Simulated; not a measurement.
# S2Sm2, r2SCAN +U: a self-consistent calculation at fixed positions

Program: an electronic-structure code (development build), plane waves with its own PAW datasets. The cell is a known structure type with other elements put in, at an estimated volume. It was generated, and needn't be a real material.

## Input

Lengths are in Å, energies in eV and positions fractional. Keys for the starting density, mixing and convergence are left out.

```yaml
crystal:
  lattice:
    - [2.86692452, 2.86692452, 5.73384905]
    - [-2.86692452, 2.86692452, 0.0]
    - [2.86692452, 2.86692452, 0.0]
  atoms:
    - { symbol: S, position: [0.0, 0.5, 0.5] }
    - { symbol: S, position: [0.5, 0.0, 0.5] }
    - { symbol: Sm, position: [0.0, 0.0, 0.0] }
    - { symbol: Sm, position: [0.5, 0.5, 0.0] }
kpoints:
  mp_grid: { grid: [3, 5, 5], shift: [0.5, 0.5, 0.0] }
magnetization:
  spin_polarized: true
scf:
  occupations: { method: fermi_dirac }
hamiltonian:
  pseudopotentials: { kind: paw }
  xc: r2scan
  hubbard:
    projectors: all-electron-ortho-atomic
    sites: [{ species: Sm, l: f, u_eff: 6.01 }]
basis:
  ecutwfc: 500
```

## Result

- Free energy: -18336.6127 eV per cell, -4584.1532 eV per atom (its zero depends on the PAW datasets)
- Energy extrapolated to zero smearing: -18336.6070 eV per cell
- Valence electrons: 44
- k-points at the start of the run: 24
- Spin: collinear
- Total spin moment of the cell: about 12.0 μB

Electrons near each atom are the smooth valence density's integral over a sphere (radii in Å: S 1.32, Sm 1.40). The spheres may overlap, only waves up to 11 Å⁻¹ are summed, and the values aren't ionic charges. The spin moments are the program's own, from other spheres that don't overlap.

| Atom | Electrons | Spin moment, μB |
|---|---|---|
| S 1 | 5.50 | -0.07 |
| S 2 | 5.50 | -0.07 |
| Sm 3 | 13.89 | 5.83 |
| Sm 4 | 13.89 | 5.83 |

Long-wave Fourier components of the smooth valence density, as its integral over the cell times exp(-iG·r), in electrons:

| h k l | d, Å | Re | Im |
|---|---|---|---|
| 0 0 1 | 3.310 | 13.0 | 0.00 |
| 1 1 0 | 3.310 | 13.0 | 0.00 |
| 1 -1 0 | 3.310 | 13.0 | 0.00 |
| 2 0 1 | 3.310 | 13.0 | 0.00 |
| 2 0 0 | 2.867 | 22.1 | 0.00 |
| 1 1 1 | 2.867 | 22.1 | 0.00 |
| 1 -1 1 | 2.867 | 22.1 | 0.00 |
| 1 1 -1 | 2.027 | 12.4 | 0.00 |
| 1 -1 -1 | 2.027 | 12.4 | 0.00 |
| 3 1 1 | 2.027 | 12.4 | 0.00 |
| 3 -1 1 | 2.027 | 12.4 | 0.00 |
| 0 2 0 | 2.027 | 12.4 | 0.00 |
| 2 0 2 | 2.027 | 12.4 | 0.00 |
| 2 0 -1 | 1.729 | 7.46 | 0.00 |

This state isn't known to be the ground state. An open f shell has many self-consistent states, and a run often ends in a higher one.
